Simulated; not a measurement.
# KP, a composed functional: a self-consistent calculation at fixed positions

Program: an electronic-structure code (development build), plane waves with its own PAW datasets. The cell is a known structure type with other elements put in, then strained and with its atoms displaced. It was generated, and needn't be a real material.

## Input

Lengths are in Å, energies in eV and positions fractional. Keys for the starting density, mixing and convergence are left out.

```yaml
crystal:
  lattice:
    - [0.050531, 2.7697, 2.847795]
    - [2.804591, 0.044021, 2.854305]
    - [2.761582, 2.733202, 0.087029]
  atoms:
    - { symbol: K, position: [0.072958, 0.043974, 0.993236] }
    - { symbol: P, position: [0.513789, 0.523402, 0.489395] }
kpoints:
  mp_grid: { grid: [6, 6, 6], shift: [0.0, 0.5, 0.5] }
magnetization:
  spin_polarized: false
scf:
  occupations: { method: fermi_dirac }
  lower_state_search: "off"
hamiltonian:
  pseudopotentials: { kind: paw }
  xc:
    exchange: { pbe: { weight: 1.0, kappa: 0.502, mu: 0.275 } }
    correlation: pbe
basis:
  ecutwfc: 420
```

## Result

- Free energy: -2302.2477 eV per cell, -1151.1238 eV per atom (its zero depends on the PAW datasets)
- Energy extrapolated to zero smearing: -2302.1860 eV per cell
- Valence electrons: 14
- k-points at the start of the run: 108
- Spin: not polarised

Electrons near each atom are the smooth valence density's integral over a sphere (radii in Å: K 1.40, P 1.39). The spheres may overlap, only waves up to 11 Å⁻¹ are summed, and the values aren't ionic charges.

| Atom | Electrons |
|---|---|
| K 1 | 8.20 |
| P 2 | 4.23 |

Long-wave Fourier components of the smooth valence density, as its integral over the cell times exp(-iG·r), in electrons:

| h k l | d, Å | Re | Im |
|---|---|---|---|
| 1 1 1 | 3.261 | 2.14 | -3.12 |
| 0 1 0 | 3.193 | 3.16 | -1.16 |
| 1 0 0 | 3.184 | 2.80 | -2.18 |
| 0 0 1 | 3.128 | 3.32 | 0.10 |
| 1 1 0 | 2.805 | 4.98 | -3.49 |
| 0 1 1 | 2.757 | 5.93 | -1.18 |
| 1 0 1 | 2.729 | 5.61 | -1.85 |
| 1 2 1 | 2.000 | 1.96 | -2.52 |
| 2 1 1 | 1.985 | 1.48 | -2.72 |
| 1 1 2 | 1.941 | 2.47 | -1.70 |
| 1 -1 0 | 1.937 | 2.98 | -0.48 |
| 1 0 -1 | 1.934 | 2.68 | -1.37 |
| 0 1 -1 | 1.928 | 2.87 | -0.92 |
| 2 2 1 | 1.715 | 0.31 | -2.11 |

This state isn't known to be the ground state.
